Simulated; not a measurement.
# BrBi2HoI4, PBE: a self-consistent calculation at fixed positions

Program: an electronic-structure code (development build), plane waves with its own PAW datasets. The cell is a known structure type with other elements put in, then strained and with its atoms displaced. It was generated, and needn't be a real material.

## Input

Lengths are in Å, energies in eV and positions fractional. Keys for the starting density, mixing and convergence are left out.

```yaml
crystal:
  lattice:
    - [4.719236, -0.045182, -0.071721]
    - [-0.045182, 4.672247, 0.015959]
    - [-0.175903, 0.03914, 11.758575]
  atoms:
    - { symbol: Br, position: [0.995773, 0.005186, 0.495815] }
    - { symbol: Bi, position: [0.50737, 0.514391, 0.742254] }
    - { symbol: Bi, position: [0.482807, 0.453628, 0.253347] }
    - { symbol: Ho, position: [0.010052, 0.000216, 0.001611] }
    - { symbol: I, position: [0.482686, 0.986588, 0.860048] }
    - { symbol: I, position: [0.00292, 0.54651, 0.85458] }
    - { symbol: I, position: [0.514075, 0.986306, 0.136761] }
    - { symbol: I, position: [0.003838, 0.519279, 0.1412] }
kpoints:
  mp_grid: { grid: [4, 4, 2], shift: [0.0, 0.5, 0.5] }
magnetization:
  spin_polarized: false
scf:
  occupations: { method: fermi_dirac }
  lower_state_search: "off"
hamiltonian:
  pseudopotentials: { kind: paw }
  xc: pbe
basis:
  ecutwfc: 420
```

## Result

- Free energy: -68938.5258 eV per cell, -8617.3157 eV per atom (its zero depends on the PAW datasets)
- Energy extrapolated to zero smearing: -68938.1662 eV per cell
- Valence electrons: 126
- k-points at the start of the run: 16
- Spin: not polarised

Electrons near each atom are the smooth valence density's integral over a sphere (radii in Å: Br 1.40, Bi 1.40, Ho 1.40, I 1.40). The spheres may overlap, only waves up to 11 Å⁻¹ are summed, and the values aren't ionic charges.

| Atom | Electrons |
|---|---|
| Br 1 | 5.95 |
| Bi 2 | 13.05 |
| Bi 3 | 13.06 |
| Ho 4 | 19.44 |
| I 5 | 15.42 |
| I 6 | 15.43 |
| I 7 | 15.43 |
| I 8 | 15.43 |

Long-wave Fourier components of the smooth valence density, as its integral over the cell times exp(-iG·r), in electrons:

| h k l | d, Å | Re | Im |
|---|---|---|---|
| 0 0 1 | 11.754 | 53.7 | 0.08 |
| 0 0 2 | 5.877 | -11.6 | -1.00 |
| 1 0 0 | 4.717 | 0.06 | -2.48 |
| 0 1 0 | 4.671 | 0.99 | 5.40 |
| 1 0 -1 | 4.424 | 11.9 | -1.42 |
| 0 1 1 | 4.351 | 7.80 | 4.49 |
| 1 0 1 | 4.333 | 12.3 | -1.94 |
| 0 1 -1 | 4.332 | 19.3 | 5.22 |
| 0 0 3 | 3.918 | -29.6 | -2.26 |
| 1 0 -2 | 3.734 | 34.9 | -0.49 |
| 0 1 2 | 3.668 | 37.4 | 1.17 |
| 0 1 -2 | 3.646 | 40.6 | -0.61 |
| 1 0 2 | 3.626 | 38.6 | 0.27 |
| 1 -1 0 | 3.351 | -7.98 | -4.39 |

This state isn't known to be the ground state.
